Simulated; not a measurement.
# Bi4S3, r2SCAN: a self-consistent calculation at fixed positions

Program: an electronic-structure code (development build), plane waves with its own PAW datasets. The cell is strained, with displaced atoms. It was generated, and needn't be a real material.

## Input

Lengths are in Å, energies in eV and positions fractional. Keys for the starting density, mixing and convergence are left out.

```yaml
crystal:
  lattice:
    - [2.080483, 3.655395, -0.05077]
    - [-2.040409, 3.632258, 0.06665]
    - [-0.382971, -2.400357, 13.082625]
  atoms:
    - { symbol: Bi, position: [0.124683, 0.133956, 0.430241] }
    - { symbol: Bi, position: [0.869193, 0.838786, 0.571551] }
    - { symbol: Bi, position: [0.221439, 0.293648, 0.875718] }
    - { symbol: Bi, position: [0.777371, 0.617541, 0.145685] }
    - { symbol: S, position: [0.972571, 0.059036, 0.001811] }
    - { symbol: S, position: [0.432205, 0.40288, 0.276273] }
    - { symbol: S, position: [0.496162, 0.541396, 0.68659] }
kpoints:
  mp_grid: { grid: [5, 5, 2], shift: [0.5, 0.0, 0.5] }
magnetization:
  spin_polarized: false
scf:
  occupations: { method: fermi_dirac }
  lower_state_search: "off"
hamiltonian:
  pseudopotentials: { kind: paw }
  xc: r2scan
basis:
  ecutwfc: 500
```

## Result

- Free energy: -52361.0156 eV per cell, -7480.1451 eV per atom (its zero depends on the PAW datasets)
- Energy extrapolated to zero smearing: -52360.9453 eV per cell
- Valence electrons: 78
- k-points at the start of the run: 25
- Spin: not polarised

Electrons near each atom are the smooth valence density's integral over a sphere (radii in Å: Bi 1.40, S 1.32). The spheres may overlap, only waves up to 11 Å⁻¹ are summed, and the values aren't ionic charges.

| Atom | Electrons |
|---|---|
| Bi 1 | 12.84 |
| Bi 2 | 12.85 |
| Bi 3 | 12.60 |
| Bi 4 | 12.64 |
| S 5 | 5.25 |
| S 6 | 5.14 |
| S 7 | 5.20 |

Long-wave Fourier components of the smooth valence density, as its integral over the cell times exp(-iG·r), in electrons:

| h k l | d, Å | Re | Im |
|---|---|---|---|
| 0 0 1 | 13.072 | -4.50 | -1.55 |
| 0 0 2 | 6.536 | 9.66 | -1.81 |
| 0 0 3 | 4.357 | -12.5 | 5.46 |
| 1 1 -1 | 3.626 | 2.80 | -3.11 |
| 1 1 0 | 3.585 | -11.2 | -3.70 |
| 1 0 -1 | 3.572 | -11.0 | 0.05 |
| 1 0 0 | 3.571 | 12.9 | -0.65 |
| 0 1 0 | 3.568 | -1.01 | -3.93 |
| 0 1 -1 | 3.478 | -13.0 | -7.18 |
| 1 1 -2 | 3.410 | -6.65 | 0.72 |
| 0 1 1 | 3.409 | -8.71 | -1.64 |
| 1 0 -2 | 3.333 | -11.7 | -1.94 |
| 1 0 1 | 3.330 | 1.85 | -0.53 |
| 1 1 1 | 3.311 | -15.0 | -3.35 |

This state isn't known to be the ground state.
